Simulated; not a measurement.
# Mn10C4, BLYP: a self-consistent calculation at fixed positions

Program: an electronic-structure code (development build), plane waves with its own PAW datasets. The cell is a slab in vacuum. It was generated, and needn't be a real material.

## Input

Lengths are in Å, energies in eV and positions fractional. Keys for the starting density, mixing and convergence are left out.

```yaml
crystal:
  lattice:
    - [6.765414, 0.0, 0.0]
    - [-0.816862, 6.28633, 0.0]
    - [0.0, 0.0, 19.5638917]
  atoms:
    - { symbol: Mn, position: [0.327226, 0.348914, 0.52013083] }
    - { symbol: Mn, position: [0.854062, 0.850582, 0.45370689] }
    - { symbol: Mn, position: [0.0981, 0.007452, 0.56552612] }
    - { symbol: Mn, position: [0.939356, 0.277222, 0.46816341] }
    - { symbol: Mn, position: [0.657765, 0.478149, 0.44497389] }
    - { symbol: Mn, position: [0.530074, 0.713478, 0.52998007] }
    - { symbol: Mn, position: [0.160227, 0.646307, 0.48313823] }
    - { symbol: Mn, position: [0.884965, 0.641211, 0.5556912] }
    - { symbol: Mn, position: [0.58714, 0.097298, 0.48439232] }
    - { symbol: Mn, position: [0.216068, 0.021992, 0.43447388] }
    - { symbol: C, position: [0.638515, 0.404818, 0.54676933] }
    - { symbol: C, position: [0.331963, 0.926553, 0.52570845] }
    - { symbol: C, position: [0.791951, 0.950134, 0.54071907] }
    - { symbol: C, position: [0.095879, 0.423929, 0.56477867] }
kpoints:
  mp_grid: { grid: [3, 3, 1], shift: [0.0, 0.5, 0.0] }
magnetization:
  spin_polarized: false
scf:
  occupations: { method: fermi_dirac }
  lower_state_search: "off"
hamiltonian:
  pseudopotentials: { kind: paw }
  xc: blyp
efield:
  axis: 3
  dipole_correction: true
basis:
  ecutwfc: 420
```

## Result

- Free energy: -40051.8716 eV per cell, -2860.8480 eV per atom (its zero depends on the PAW datasets)
- Energy extrapolated to zero smearing: -40051.3365 eV per cell
- Valence electrons: 166
- k-points at the start of the run: 5
- Spin: not polarised

Electrons near each atom are the smooth valence density's integral over a sphere (radii in Å: Mn 1.40, C 1.06). The spheres may overlap, only waves up to 11 Å⁻¹ are summed, and the values aren't ionic charges.

| Atom | Electrons |
|---|---|
| Mn 1 | 14.88 |
| Mn 2 | 14.81 |
| Mn 3 | 14.64 |
| Mn 4 | 14.37 |
| Mn 5 | 14.54 |
| Mn 6 | 14.79 |
| Mn 7 | 14.73 |
| Mn 8 | 14.84 |
| Mn 9 | 14.77 |
| Mn 10 | 14.40 |
| C 11 | 3.58 |
| C 12 | 3.85 |
| C 13 | 3.77 |
| C 14 | 3.58 |

Long-wave Fourier components of the smooth valence density, as its integral over the cell times exp(-iG·r), in electrons:

| h k l | d, Å | Re | Im |
|---|---|---|---|
| 0 0 1 | 19.564 | -158 | -1.15 |
| 0 0 2 | 9.782 | 135 | 2.37 |
| 1 0 0 | 6.709 | 13.5 | 2.33 |
| 0 0 3 | 6.521 | -103 | -3.74 |
| 1 0 1 | 6.346 | -8.78 | -0.48 |
| 1 0 -1 | 6.346 | -14.5 | -4.17 |
| 0 1 0 | 6.286 | 2.93 | 7.92 |
| 0 1 1 | 5.985 | -6.26 | -10.1 |
| 0 1 -1 | 5.985 | 2.11 | -4.64 |
| 1 0 2 | 5.533 | 0.88 | -0.44 |
| 1 0 -2 | 5.533 | 11.9 | 4.86 |
| 0 1 2 | 5.288 | 7.58 | 10.8 |
| 0 1 -2 | 5.288 | -8.10 | 0.74 |
| 1 -1 0 | 4.914 | 17.3 | -18.2 |

This state isn't known to be the ground state.
